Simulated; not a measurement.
# CeN, r2SCAN: a self-consistent calculation at fixed positions

Program: an electronic-structure code (development build), plane waves with its own PAW datasets. The cell is a known structure type with other elements put in, at an estimated volume. It was generated, and needn't be a real material.

## Input

Lengths are in Å, energies in eV and positions fractional. Keys for the starting density, mixing and convergence are left out.

```yaml
crystal:
  lattice:
    - [0.0, 2.54859408, 2.54859408]
    - [2.54859408, 0.0, 2.54859408]
    - [2.54859408, 2.54859408, 0.0]
  atoms:
    - { symbol: Ce, position: [0.0, 0.0, 0.0], spin: 1.0 }
    - { symbol: "N", position: [0.5, 0.5, 0.5] }
kpoints:
  mp_grid: { grid: [6, 6, 6], shift: [0.0, 0.0, 0.0] }
magnetization:
  spin_polarized: true
scf:
  occupations: { method: gaussian, width: 0.032 }
hamiltonian:
  pseudopotentials: { kind: paw }
  xc: r2scan
basis:
  ecutwfc: 500
```

## Result

- Free energy: -6977.9164 eV per cell, -3488.9582 eV per atom (its zero depends on the PAW datasets)
- Energy extrapolated to zero smearing: -6977.9161 eV per cell
- Valence electrons: 17
- k-points at the start of the run: 16
- Spin: collinear
- Total spin moment of the cell: about 0.7 μB

Electrons near each atom are the smooth valence density's integral over a sphere (radii in Å: Ce 1.40, N 1.02). The spheres may overlap, only waves up to 11 Å⁻¹ are summed, and the values aren't ionic charges. The spin moments are the program's own, from other spheres that don't overlap.

| Atom | Electrons | Spin moment, μB |
|---|---|---|
| Ce 1 | 9.39 | 0.60 |
| N 2 | 4.82 | -0.05 |

Long-wave Fourier components of the smooth valence density, as its integral over the cell times exp(-iG·r), in electrons:

| h k l | d, Å | Re | Im |
|---|---|---|---|
| 0 1 0 | 2.943 | 0.95 | 0.00 |
| 1 0 0 | 2.943 | 0.95 | 0.00 |
| 1 1 1 | 2.943 | 0.95 | 0.00 |
| 0 0 1 | 2.943 | 0.95 | 0.00 |
| 0 1 1 | 2.549 | 6.29 | 0.00 |
| 1 0 1 | 2.549 | 6.29 | 0.00 |
| 1 1 0 | 2.549 | 6.29 | 0.00 |
| 1 -1 0 | 1.802 | 2.40 | 0.00 |
| 1 2 1 | 1.802 | 2.40 | 0.00 |
| 2 1 1 | 1.802 | 2.40 | 0.00 |
| 0 1 -1 | 1.802 | 2.40 | 0.00 |
| 1 0 -1 | 1.802 | 2.40 | 0.00 |
| 1 1 2 | 1.802 | 2.40 | 0.00 |
| 0 2 1 | 1.537 | -1.13 | 0.00 |

This state isn't known to be the ground state. An open f shell has many self-consistent states, and a run often ends in a higher one.
